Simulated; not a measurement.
# F10K4Sb2, r2SCAN: a self-consistent calculation at fixed positions

Program: an electronic-structure code (development build), plane waves with its own PAW datasets. The cell matches entry 1534341 of the Crystallography Open Database, at 1.021 times its volume per atom.

## Input

Lengths are in Å, energies in eV and positions fractional. Keys for the starting density, mixing and convergence are left out.

```yaml
crystal:
  lattice:
    - [6.28649, 0.0, 0.0]
    - [3.143245, -6.881511, 0.0]
    - [0.0, 0.0, -6.53517]
  atoms:
    - { symbol: F, position: [0.333, 0.778, 0.028] }
    - { symbol: F, position: [0.667, 0.222, 0.528] }
    - { symbol: F, position: [0.111, 0.222, 0.972] }
    - { symbol: F, position: [0.889, 0.778, 0.472] }
    - { symbol: F, position: [0.667, 0.222, 0.972] }
    - { symbol: F, position: [0.333, 0.778, 0.472] }
    - { symbol: F, position: [0.889, 0.778, 0.028] }
    - { symbol: F, position: [0.111, 0.222, 0.528] }
    - { symbol: K, position: [0.578, 0.844, 0.75] }
    - { symbol: K, position: [0.422, 0.156, 0.25] }
    - { symbol: K, position: [0.25, 0.5, 0.75] }
    - { symbol: K, position: [0.75, 0.5, 0.25] }
    - { symbol: Sb, position: [0.911, 0.178, 0.75] }
    - { symbol: Sb, position: [0.089, 0.822, 0.25] }
    - { symbol: F, position: [0.759, 0.482, 0.75] }
    - { symbol: F, position: [0.241, 0.518, 0.25] }
kpoints:
  mp_grid: { grid: [3, 3, 3], shift: [0.0, 0.0, 0.5] }
magnetization:
  spin_polarized: false
scf:
  occupations: { method: fermi_dirac }
  lower_state_search: "off"
hamiltonian:
  pseudopotentials: { kind: paw }
  xc: r2scan
basis:
  ecutwfc: 500
```

## Result

- Free energy: -27281.2339 eV per cell, -1705.0771 eV per atom (its zero depends on the PAW datasets)
- Energy extrapolated to zero smearing: -27281.2339 eV per cell
- Valence electrons: 136
- k-points at the start of the run: 8
- Spin: not polarised

Electrons near each atom are the smooth valence density's integral over a sphere (radii in Å: F 0.96, K 1.40, Sb 1.40). The spheres may overlap, only waves up to 11 Å⁻¹ are summed, and the values aren't ionic charges.

| Atom | Electrons |
|---|---|
| F 1 | 6.75 |
| F 2 | 6.75 |
| F 3 | 6.75 |
| F 4 | 6.75 |
| F 5 | 6.75 |
| F 6 | 6.75 |
| F 7 | 6.75 |
| F 8 | 6.75 |
| K 9 | 7.87 |
| K 10 | 7.87 |
| K 11 | 7.79 |
| K 12 | 7.79 |
| Sb 13 | 13.28 |
| Sb 14 | 13.28 |
| F 15 | 6.73 |
| F 16 | 6.73 |

Long-wave Fourier components of the smooth valence density, as its integral over the cell times exp(-iG·r), in electrons:

| h k l | d, Å | Re | Im |
|---|---|---|---|
| 0 1 0 | 6.881 | 0.69 | 0.00 |
| 1 0 0 | 5.718 | 16.0 | 0.00 |
| 1 1 0 | 5.718 | 16.0 | 0.00 |
| 0 1 1 | 4.739 | 19.5 | 0.00 |
| 0 1 -1 | 4.739 | -19.5 | 0.00 |
| 1 0 1 | 4.303 | -18.3 | 0.00 |
| 1 0 -1 | 4.303 | 18.3 | 0.00 |
| 1 1 1 | 4.303 | 18.3 | 0.00 |
| 1 1 -1 | 4.303 | -18.3 | 0.00 |
| 1 2 0 | 3.706 | -9.14 | 0.00 |
| 1 -1 0 | 3.706 | -9.14 | 0.00 |
| 0 2 0 | 3.441 | -37.2 | 0.00 |
| 0 0 2 | 3.268 | -8.53 | 0.00 |
| 1 2 1 | 3.224 | 29.7 | 0.00 |

This state isn't known to be the ground state.
